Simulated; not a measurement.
# C2NH5, a composed functional: a self-consistent calculation at fixed positions

Program: an electronic-structure code (development build), plane waves with its own PAW datasets. The system is an isolated atom, molecule or cluster in a periodic box.

## Input

Lengths are in Å, energies in eV and positions fractional. Keys for the starting density, mixing and convergence are left out.

```yaml
crystal:
  lattice:
    - [10.648044, 0.0, 0.0]
    - [0.0, 10.486136, 0.0]
    - [0.0, 0.0, 10.411145]
  atoms:
    - { symbol: C, position: [0.551945284, 0.473202522, 0.601339127], spin: 1.0 }
    - { symbol: "N", position: [0.542842417, 0.561653216, 0.486883934], spin: 1.0 }
    - { symbol: C, position: [0.41395652, 0.556292824, 0.448368062] }
    - { symbol: H, position: [0.646512346, 0.471933052, 0.635826878] }
    - { symbol: H, position: [0.525626556, 0.383025331, 0.572019267] }
    - { symbol: H, position: [0.400174735, 0.616974669, 0.364173122] }
    - { symbol: H, position: [0.353487654, 0.589917265, 0.521239829] }
    - { symbol: H, position: [0.388491285, 0.461461861, 0.423252974] }
kpoints:
  mp_grid: { grid: [1, 1, 1], shift: [0.0, 0.0, 0.0] }
magnetization:
  spin_polarized: true
scf:
  occupations: { method: fermi_dirac }
hamiltonian:
  pseudopotentials: { kind: paw }
  xc:
    exchange: { pbe: { weight: 1.0, kappa: 1.271, mu: 0.1949 } }
    correlation: lda
basis:
  ecutwfc: 420
```

## Result

- Free energy: -982.2203 eV per cell, -122.7775 eV per atom (its zero depends on the PAW datasets)
- Energy extrapolated to zero smearing: -982.2202 eV per cell
- Valence electrons: 18
- k-points at the start of the run: 1
- Spin: collinear, with every site's spin moment under 0.01 μB

Electrons near each atom are the smooth valence density's integral over a sphere (radii in Å: C 1.06, N 1.02, H 0.66). The spheres may overlap, only waves up to 11 Å⁻¹ are summed, and the values aren't ionic charges.

| Atom | Electrons |
|---|---|
| C 1 | 4.30 |
| N 2 | 5.01 |
| C 3 | 4.85 |
| H 4 | 0.91 |
| H 5 | 0.95 |
| H 6 | 0.89 |
| H 7 | 0.93 |
| H 8 | 0.92 |

Long-wave Fourier components of the smooth valence density, as its integral over the cell times exp(-iG·r), in electrons:

| h k l | d, Å | Re | Im |
|---|---|---|---|
| 1 0 0 | 10.648 | -15.2 | -0.38 |
| 0 1 0 | 10.486 | -15.9 | 2.75 |
| 0 0 1 | 10.411 | -15.4 | 0.72 |
| 1 1 0 | 7.471 | 14.6 | -2.06 |
| 1 -1 0 | 7.471 | 12.3 | 2.40 |
| 1 0 1 | 7.444 | 10.8 | -0.19 |
| 1 0 -1 | 7.444 | 15.5 | 1.19 |
| 0 1 1 | 7.388 | 15.3 | -3.43 |
| 0 1 -1 | 7.388 | 12.1 | -1.81 |
| 1 1 1 | 6.070 | -11.7 | 2.47 |
| 1 1 -1 | 6.070 | -13.2 | 1.13 |
| 1 -1 1 | 6.070 | -7.27 | -1.66 |
| 1 -1 -1 | 6.070 | -14.2 | -3.29 |
| 2 0 0 | 5.324 | 8.72 | -0.05 |

This state isn't known to be the ground state.
